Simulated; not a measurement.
# MnCl2, a composed functional: a self-consistent calculation at fixed positions

Program: an electronic-structure code (development build), plane waves with its own PAW datasets. The cell is a known structure type with other elements put in, then strained and with its atoms displaced. It was generated, and needn't be a real material.

## Input

Lengths are in Å, energies in eV and positions fractional. Keys for the starting density, mixing and convergence are left out.

```yaml
crystal:
  lattice:
    - [3.759464, -0.011731, 0.011875]
    - [-1.889891, 3.288948, -0.015975]
    - [0.025686, -2.207179, 6.110954]
  atoms:
    - { symbol: Mn, position: [0.036863, 0.030484, 0.989637], spin: 4.5 }
    - { symbol: Cl, position: [0.330065, 0.496966, 0.757418], spin: 0.0 }
    - { symbol: Cl, position: [0.74855, 0.484993, 0.242252], spin: 0.0 }
kpoints:
  mp_grid: { grid: [3, 4, 2], shift: [0, 0, 0] }
magnetization:
  spin_polarized: true
scf:
  occupations: { method: fermi_dirac }
hamiltonian:
  pseudopotentials: { kind: paw }
  xc:
    exchange: pbe
    correlation: pbe
    exx: { coeff: 0.17, omega: 0.258 }
basis:
  ecutwfc: 420
```

## Result

The hybrid ran on the mesh above. Its free energy and density were then corrected to a 6×6×3 mesh, by adding the change that a PBE run showed between the two meshes.

- Free energy: -6062.1809 eV per cell, -2020.7270 eV per atom (its zero depends on the PAW datasets)
- Valence electrons: 29
- k-points at the start of the run: 14
- Spin: collinear
- Total spin moment of the cell: about 5.0 μB

Electrons near each atom are the smooth valence density's integral over a sphere (radii in Å: Mn 1.40, Cl 1.28). The spheres may overlap, only waves up to 11 Å⁻¹ are summed, and the values aren't ionic charges. The spin moments are the program's own, from other spheres that don't overlap.

| Atom | Electrons | Spin moment, μB |
|---|---|---|
| Mn 1 | 13.72 | 4.47 |
| Cl 2 | 6.24 | 0.08 |
| Cl 3 | 6.21 | 0.08 |

Long-wave Fourier components of the smooth valence density, as the integral over the cell of the density times exp(-iG·r), in electrons:

| h k l | d, Å | Re | Im |
|---|---|---|---|
| 0 0 1 | 6.104 | 13.8 | 0.83 |
| 0 1 -1 | 3.235 | 10.2 | -2.72 |
| 1 -1 0 | 3.216 | 12.2 | -0.92 |
| 1 0 0 | 3.205 | 8.42 | -1.96 |
| 1 -1 1 | 3.089 | 3.72 | 2.39 |
| 0 1 0 | 3.084 | 2.94 | -2.43 |
| 1 0 -1 | 3.064 | 3.04 | -1.30 |
| 0 0 2 | 3.052 | 3.18 | 1.35 |
| 0 1 -2 | 2.676 | 14.9 | -2.73 |
| 1 0 1 | 2.655 | 14.7 | -2.91 |
| 1 -1 -1 | 2.651 | 14.9 | -2.71 |
| 1 -1 2 | 2.450 | 7.45 | 1.32 |
| 0 1 1 | 2.437 | 8.40 | -1.19 |
| 1 0 -2 | 2.430 | 9.05 | -3.34 |

This state isn't known to be the ground state. The atoms' spin moments are those before the correction to the finer mesh.
